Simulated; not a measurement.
# LaFeGe3, a composed functional: a self-consistent calculation at fixed positions

Program: an electronic-structure code (development build), plane waves with its own PAW datasets. The cell is strained, with displaced atoms. It was generated, and needn't be a real material.

## Input

Lengths are in Å, energies in eV and positions fractional. Keys for the starting density, mixing and convergence are left out.

```yaml
crystal:
  lattice:
    - [0.012006, 4.229664, 0.031547]
    - [4.32728, 0.012006, -0.023075]
    - [2.195997, 2.084807, -4.961254]
  atoms:
    - { symbol: La, position: [0.999158, 0.993626, 0.005271] }
    - { symbol: Fe, position: [0.716695, 0.661195, 0.65505] }
    - { symbol: Ge, position: [0.457141, 0.429676, 0.140277] }
    - { symbol: Ge, position: [0.74944, 0.292763, 0.502081] }
    - { symbol: Ge, position: [0.282154, 0.804789, 0.453165] }
kpoints:
  mp_grid: { grid: [5, 5, 4], shift: [0.5, 0.0, 0.0] }
magnetization:
  spin_polarized: false
scf:
  occupations: { method: fermi_dirac }
  lower_state_search: "off"
hamiltonian:
  pseudopotentials: { kind: paw }
  xc: { exchange: { b88: 0.49, rpbe: 0.51 }, correlation: pbesol }
basis:
  ecutwfc: 420
```

## Result

- Free energy: -23696.9755 eV per cell, -4739.3951 eV per atom (its zero depends on the PAW datasets)
- Energy extrapolated to zero smearing: -23696.9268 eV per cell
- Valence electrons: 69
- k-points at the start of the run: 51
- Spin: not polarised

Electrons near each atom are the smooth valence density's integral over a sphere (radii in Å: La 1.40, Fe 1.40, Ge 1.40). The spheres may overlap, only waves up to 11 Å⁻¹ are summed, and the values aren't ionic charges.

| Atom | Electrons |
|---|---|
| La 1 | 8.34 |
| Fe 2 | 16.34 |
| Ge 3 | 13.17 |
| Ge 4 | 13.32 |
| Ge 5 | 13.24 |

Long-wave Fourier components of the smooth valence density, as its integral over the cell times exp(-iG·r), in electrons:

| h k l | d, Å | Re | Im |
|---|---|---|---|
| 0 0 1 | 4.965 | -16.4 | -1.16 |
| 0 1 1 | 3.982 | -6.88 | -7.78 |
| 0 1 0 | 3.951 | -10.3 | 6.46 |
| 1 0 0 | 3.912 | -9.75 | 10.2 |
| 1 0 1 | 3.870 | -13.4 | -3.33 |
| 1 1 1 | 3.033 | 6.21 | 1.15 |
| 1 -1 0 | 3.016 | 5.45 | -9.81 |
| 0 1 2 | 2.643 | 6.55 | 10.7 |
| 1 0 -1 | 2.625 | 13.6 | -13.2 |
| 0 1 -1 | 2.615 | 8.29 | -7.36 |
| 1 -1 -1 | 2.598 | 18.4 | 0.85 |
| 1 1 0 | 2.592 | 18.2 | -8.24 |
| 1 0 2 | 2.588 | 16.1 | 7.58 |
| 1 1 2 | 2.585 | 20.6 | -0.28 |

This state isn't known to be the ground state.
